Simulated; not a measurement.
# EuAg4Sb2, PBE +U: a self-consistent calculation at fixed positions

Program: an electronic-structure code (development build), plane waves with its own PAW datasets. The cell is strained, with displaced atoms. It was generated, and needn't be a real material.

## Input

Lengths are in Å, energies in eV and positions fractional. Keys for the starting density, mixing and convergence are left out.

```yaml
crystal:
  lattice:
    - [2.585247, 4.35413, -0.140456]
    - [-2.27586, 4.175505, -0.08733]
    - [-0.195681, -3.072324, 8.24087]
  atoms:
    - { symbol: Eu, position: [0.996634, 0.993425, 0.001624] }
    - { symbol: Ag, position: [0.158136, 0.112815, 0.407475] }
    - { symbol: Ag, position: [0.853815, 0.918878, 0.590486] }
    - { symbol: Ag, position: [0.421067, 0.448182, 0.30014] }
    - { symbol: Ag, position: [0.599529, 0.566073, 0.705854] }
    - { symbol: Sb, position: [0.212599, 0.25912, 0.816345] }
    - { symbol: Sb, position: [0.727179, 0.746223, 0.206998] }
kpoints:
  mp_grid: { grid: [4, 5, 3], shift: [0.5, 0.5, 0.5] }
magnetization:
  spin_polarized: true
scf:
  occupations: { method: fermi_dirac }
hamiltonian:
  pseudopotentials: { kind: paw }
  xc: pbe
  hubbard:
    projectors: all-electron-ortho-atomic
    sites: [{ species: Eu, l: f, u_eff: 5.6 }]
basis:
  ecutwfc: 420
```

## Result

- Free energy: -52098.7191 eV per cell, -7442.6742 eV per atom (its zero depends on the PAW datasets)
- Energy extrapolated to zero smearing: -52098.6979 eV per cell
- Valence electrons: 123
- k-points at the start of the run: 30
- Spin: collinear
- Total spin moment of the cell: about 7.0 μB

Electrons near each atom are the smooth valence density's integral over a sphere (radii in Å: Eu 1.40, Ag 1.40, Sb 1.40). The spheres may overlap, only waves up to 11 Å⁻¹ are summed, and the values aren't ionic charges. The spin moments are the program's own, from other spheres that don't overlap.

| Atom | Electrons | Spin moment, μB |
|---|---|---|
| Eu 1 | 14.90 | 6.89 |
| Ag 2 | 17.92 | 0.00 |
| Ag 3 | 17.96 | 0.00 |
| Ag 4 | 18.00 | -0.01 |
| Ag 5 | 18.05 | -0.01 |
| Sb 6 | 13.17 | -0.02 |
| Sb 7 | 13.08 | -0.02 |

Eigenvalues of the Hubbard occupation matrices (spin up; spin down):

- Eu 1 4f: 0.98 0.99 0.99 0.99 0.99 0.99 0.99; 0.00 0.00 0.00 0.00 0.00 0.00 0.00

Long-wave Fourier components of the smooth valence density, as its integral over the cell times exp(-iG·r), in electrons:

| h k l | d, Å | Re | Im |
|---|---|---|---|
| 0 0 1 | 8.155 | -15.7 | -0.82 |
| 1 0 0 | 4.251 | 5.21 | 1.44 |
| 1 1 -1 | 4.227 | -7.41 | -0.71 |
| 1 0 -1 | 4.158 | 14.1 | -5.97 |
| 0 0 2 | 4.077 | -17.3 | 3.35 |
| 0 1 0 | 4.026 | 7.70 | -0.70 |
| 1 1 0 | 3.951 | 8.41 | -4.92 |
| 0 1 -1 | 3.889 | -1.44 | 0.17 |
| 1 1 -2 | 3.582 | -0.82 | 9.73 |
| 1 0 1 | 3.473 | -3.18 | 3.71 |
| 0 1 1 | 3.384 | -0.53 | 1.38 |
| 1 0 -2 | 3.326 | -4.43 | -3.42 |
| 0 1 -2 | 3.152 | 9.21 | -0.35 |
| 1 1 1 | 3.127 | 5.14 | -0.23 |

This state isn't known to be the ground state.
